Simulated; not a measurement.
# Na2Sn2As2, PBE: a self-consistent calculation at fixed positions

Program: an electronic-structure code (development build), plane waves with its own PAW datasets. The cell is a known structure type with other elements put in, at an estimated volume. It was generated, and needn't be a real material.

## Input

Lengths are in Å, energies in eV and positions fractional. Keys for the starting density, mixing and convergence are left out.

```yaml
crystal:
  lattice:
    - [3.802237, 0.0, 0.0]
    - [-1.901119, 3.292838, 0.0]
    - [0.0, 0.0, 11.879443]
  atoms:
    - { symbol: Na, position: [0.3333, 0.6667, 0.0] }
    - { symbol: Na, position: [0.6666, 0.3333, 0.5] }
    - { symbol: Sn, position: [0.0, 0.0, 0.2823] }
    - { symbol: Sn, position: [0.0, 0.0, 0.7823] }
    - { symbol: As, position: [0.3333, 0.6667, 0.6795] }
    - { symbol: As, position: [0.6666, 0.3333, 0.1795] }
kpoints:
  mp_grid: { grid: [6, 6, 2], shift: [0.0, 0.0, 0.0] }
magnetization:
  spin_polarized: false
scf:
  occupations: { method: gaussian, width: 0.0261 }
  lower_state_search: "off"
hamiltonian:
  pseudopotentials: { kind: paw }
  xc: pbe
basis:
  ecutwfc: 420
```

## Result

- Free energy: -24734.4786 eV per cell, -4122.4131 eV per atom (its zero depends on the PAW datasets)
- Energy extrapolated to zero smearing: -24734.4786 eV per cell
- Valence electrons: 76
- k-points at the start of the run: 26
- Spin: not polarised

Electrons near each atom are the smooth valence density's integral over a sphere (radii in Å: Na 1.40, Sn 1.40, As 1.40). The spheres may overlap, only waves up to 11 Å⁻¹ are summed, and the values aren't ionic charges.

| Atom | Electrons |
|---|---|
| Na 1 | 8.24 |
| Na 2 | 8.24 |
| Sn 3 | 12.47 |
| Sn 4 | 12.47 |
| As 5 | 14.35 |
| As 6 | 14.35 |

Long-wave Fourier components of the smooth valence density, as its integral over the cell times exp(-iG·r), in electrons:

| h k l | d, Å | Re | Im |
|---|---|---|---|
| 0 0 2 | 5.940 | -22.6 | -11.3 |
| 0 1 0 | 3.293 | 0.10 | 0.00 |
| 1 0 0 | 3.293 | 0.10 | -0.01 |
| 1 -1 0 | 3.293 | 0.10 | -0.01 |
| 0 1 1 | 3.173 | -16.5 | 3.93 |
| 0 1 -1 | 3.173 | 16.5 | 3.93 |
| 1 0 1 | 3.173 | 16.5 | -3.92 |
| 1 0 -1 | 3.173 | -16.5 | -3.93 |
| 1 -1 1 | 3.173 | -16.5 | 3.92 |
| 1 -1 -1 | 3.173 | 16.5 | 3.93 |
| 0 0 4 | 2.970 | 20.1 | 7.90 |
| 0 1 2 | 2.880 | -14.7 | 14.0 |
| 0 1 -2 | 2.880 | -14.7 | -14.0 |
| 1 0 2 | 2.880 | -14.7 | 14.0 |

This state isn't known to be the ground state.
